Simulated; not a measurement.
# Cu2N4, B3LYP: a self-consistent calculation at fixed positions

Program: an electronic-structure code (development build), plane waves with its own PAW datasets. The cell is a known structure type with other elements put in, at an estimated volume. It was generated, and needn't be a real material.

## Input

Lengths are in Å, energies in eV and positions fractional. Keys for the starting density, mixing and convergence are left out.

```yaml
crystal:
  lattice:
    - [4.64039308, 0.0, 0.0]
    - [0.0, 4.64039308, 0.0]
    - [0.0, 0.0, 2.87750181]
  atoms:
    - { symbol: Cu, position: [0.0, 0.0, 0.0], spin: 1.0 }
    - { symbol: Cu, position: [0.5, 0.5, 0.5], spin: -1.0 }
    - { symbol: "N", position: [0.6999, 0.6999, 0.0], spin: 0.0 }
    - { symbol: "N", position: [0.8001, 0.1999, 0.5], spin: 0.0 }
    - { symbol: "N", position: [0.3001, 0.3001, 0.0], spin: 0.0 }
    - { symbol: "N", position: [0.1999, 0.8001, 0.5], spin: 0.0 }
kpoints:
  mp_grid: { grid: [4, 4, 6], shift: [0, 0, 0] }
magnetization:
  spin_polarized: true
scf:
  occupations: { method: fermi_dirac, width: 0.0334 }
hamiltonian:
  pseudopotentials: { kind: paw }
  xc: b3lyp
basis:
  ecutwfc: 420
```

## Result

- Free energy: -14792.7187 eV per cell, -2465.4531 eV per atom (its zero depends on the PAW datasets)
- Energy extrapolated to zero smearing: -14792.7187 eV per cell
- Valence electrons: 58
- k-points at the start of the run: 28
- Spin: collinear
- Total spin moment of the cell: about 0.1 μB

Electrons near each atom are the smooth valence density's integral over a sphere (radii in Å: Cu 1.40, N 1.02). The spheres may overlap, only waves up to 11 Å⁻¹ are summed, and the values aren't ionic charges. The spin moments are the program's own, from other spheres that don't overlap.

| Atom | Electrons | Spin moment, μB |
|---|---|---|
| Cu 1 | 19.70 | 0.02 |
| Cu 2 | 19.70 | 0.02 |
| N 3 | 4.57 | 1.01 |
| N 4 | 4.57 | -0.99 |
| N 5 | 4.57 | -0.99 |
| N 6 | 4.57 | 1.01 |

Long-wave Fourier components of the smooth valence density, as its integral over the cell times exp(-iG·r), in electrons:

| h k l | d, Å | Re | Im |
|---|---|---|---|
| 1 1 0 | 3.281 | 31.3 | 0.00 |
| 1 -1 0 | 3.281 | 31.3 | 0.00 |
| 0 1 1 | 2.446 | 22.7 | 0.00 |
| 0 1 -1 | 2.446 | 22.7 | 0.00 |
| 1 0 1 | 2.446 | 22.7 | 0.00 |
| 1 0 -1 | 2.446 | 22.7 | 0.00 |
| 0 2 0 | 2.320 | 16.9 | 0.00 |
| 2 0 0 | 2.320 | 17.0 | 0.00 |
| 1 1 1 | 2.163 | -8.16 | 0.00 |
| 1 1 -1 | 2.163 | -8.16 | 0.00 |
| 1 -1 1 | 2.163 | 8.16 | 0.00 |
| 1 -1 -1 | 2.163 | 8.16 | 0.00 |
| 1 2 0 | 2.075 | 4.85 | 0.00 |
| 1 -2 0 | 2.075 | -4.85 | 0.00 |

This state isn't known to be the ground state.
